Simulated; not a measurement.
# CaAl2B2, r2SCAN: a self-consistent calculation at fixed positions

Program: an electronic-structure code (development build), plane waves with its own PAW datasets. The cell is a known structure type with other elements put in, at an estimated volume. It was generated, and needn't be a real material.

## Input

Lengths are in Å, energies in eV and positions fractional. Keys for the starting density, mixing and convergence are left out.

```yaml
crystal:
  lattice:
    - [1.926425, 3.336661, 0.0]
    - [-1.926425, 3.336661, 0.0]
    - [0.0, 0.0, 6.665524]
  atoms:
    - { symbol: Ca, position: [0.0, 0.0, 0.0] }
    - { symbol: Al, position: [0.3333, 0.3334, 0.63] }
    - { symbol: Al, position: [0.6667, 0.6666, 0.37] }
    - { symbol: B, position: [0.3333, 0.3334, 0.27] }
    - { symbol: B, position: [0.6667, 0.6666, 0.73] }
kpoints:
  mp_grid: { grid: [5, 5, 3], shift: [0.0, 0.0, 0.5] }
magnetization:
  spin_polarized: false
scf:
  occupations: { method: fermi_dirac, width: 0.0132 }
  lower_state_search: "off"
hamiltonian:
  pseudopotentials: { kind: paw }
  xc: r2scan
basis:
  ecutwfc: 500
```

## Result

- Free energy: -3215.2870 eV per cell, -643.0574 eV per atom (its zero depends on the PAW datasets)
- Energy extrapolated to zero smearing: -3215.2858 eV per cell
- Valence electrons: 22
- k-points at the start of the run: 24
- Spin: not polarised

Electrons near each atom are the smooth valence density's integral over a sphere (radii in Å: Ca 1.40, Al 1.40, B 1.15). The spheres may overlap, only waves up to 11 Å⁻¹ are summed, and the values aren't ionic charges.

| Atom | Electrons |
|---|---|
| Ca 1 | 8.45 |
| Al 2 | 2.17 |
| Al 3 | 2.17 |
| B 4 | 2.59 |
| B 5 | 2.59 |

Long-wave Fourier components of the smooth valence density, as its integral over the cell times exp(-iG·r), in electrons:

| h k l | d, Å | Re | Im |
|---|---|---|---|
| 0 0 1 | 6.665 | 4.98 | 0.00 |
| 0 1 0 | 3.337 | 3.71 | 0.00 |
| 1 0 0 | 3.337 | 3.71 | 0.00 |
| 1 1 0 | 3.337 | 3.71 | 0.00 |
| 0 0 2 | 3.333 | 2.74 | 0.00 |
| 0 1 1 | 2.984 | 4.27 | 0.00 |
| 0 1 -1 | 2.984 | 7.89 | 0.00 |
| 1 0 1 | 2.984 | 4.27 | 0.00 |
| 1 0 -1 | 2.984 | 7.89 | 0.00 |
| 1 1 1 | 2.984 | 7.89 | 0.00 |
| 1 1 -1 | 2.984 | 4.27 | 0.00 |
| 0 1 2 | 2.358 | 5.47 | 0.00 |
| 0 1 -2 | 2.358 | 4.93 | 0.00 |
| 1 0 2 | 2.358 | 5.47 | 0.00 |

This state isn't known to be the ground state.
